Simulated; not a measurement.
# Pt4Ge4, BLYP: a self-consistent calculation at fixed positions

Program: an electronic-structure code (development build), plane waves with its own PAW datasets. The cell matches entry 9008939 of the Crystallography Open Database, at 0.967 times its volume per atom.

## Input

Lengths are in Å, energies in eV and positions fractional. Keys for the starting density, mixing and convergence are left out.

```yaml
crystal:
  lattice:
    - [6.02066442, 0.0, 0.0]
    - [0.0, 5.66860192, 0.0]
    - [0.0, 0.0, 3.66006554]
  atoms:
    - { symbol: Pt, position: [0.195, 0.01, 0.25] }
    - { symbol: Pt, position: [0.805, 0.99, 0.75] }
    - { symbol: Pt, position: [0.695, 0.49, 0.75] }
    - { symbol: Pt, position: [0.305, 0.51, 0.25] }
    - { symbol: Ge, position: [0.59, 0.195, 0.25] }
    - { symbol: Ge, position: [0.41, 0.805, 0.75] }
    - { symbol: Ge, position: [0.09, 0.305, 0.75] }
    - { symbol: Ge, position: [0.91, 0.695, 0.25] }
kpoints:
  mp_grid: { grid: [3, 3, 5], shift: [0.0, 0.5, 0.0] }
magnetization:
  spin_polarized: false
scf:
  occupations: { method: fermi_dirac, width: 0.0398 }
  lower_state_search: "off"
hamiltonian:
  pseudopotentials: { kind: paw }
  xc: blyp
basis:
  ecutwfc: 420
```

## Result

- Free energy: -67418.7136 eV per cell, -8427.3392 eV per atom (its zero depends on the PAW datasets)
- Energy extrapolated to zero smearing: -67418.7010 eV per cell
- Valence electrons: 128
- k-points at the start of the run: 12
- Spin: not polarised

Electrons near each atom are the smooth valence density's integral over a sphere (radii in Å: Pt 1.40, Ge 1.40). The spheres may overlap, only waves up to 11 Å⁻¹ are summed, and the values aren't ionic charges.

| Atom | Electrons |
|---|---|
| Pt 1 | 17.35 |
| Pt 2 | 17.35 |
| Pt 3 | 17.35 |
| Pt 4 | 17.35 |
| Ge 5 | 13.36 |
| Ge 6 | 13.36 |
| Ge 7 | 13.36 |
| Ge 8 | 13.36 |

Long-wave Fourier components of the smooth valence density, as its integral over the cell times exp(-iG·r), in electrons:

| h k l | d, Å | Re | Im |
|---|---|---|---|
| 1 1 0 | 4.127 | 5.57 | 0.00 |
| 1 -1 0 | 4.127 | 5.57 | 0.00 |
| 1 0 1 | 3.127 | -21.3 | 0.00 |
| 1 0 -1 | 3.127 | 21.3 | 0.00 |
| 2 0 0 | 3.010 | -17.2 | 0.00 |
| 0 2 0 | 2.834 | 12.2 | 0.00 |
| 1 1 1 | 2.738 | 28.2 | 0.00 |
| 1 1 -1 | 2.738 | -28.2 | 0.00 |
| 1 -1 1 | 2.738 | -28.2 | 0.00 |
| 1 -1 -1 | 2.738 | 28.2 | 0.00 |
| 2 1 0 | 2.659 | -32.1 | 0.00 |
| 2 -1 0 | 2.659 | 32.1 | 0.00 |
| 1 2 0 | 2.564 | 7.69 | 0.00 |
| 1 -2 0 | 2.564 | -7.69 | 0.00 |

This state isn't known to be the ground state.
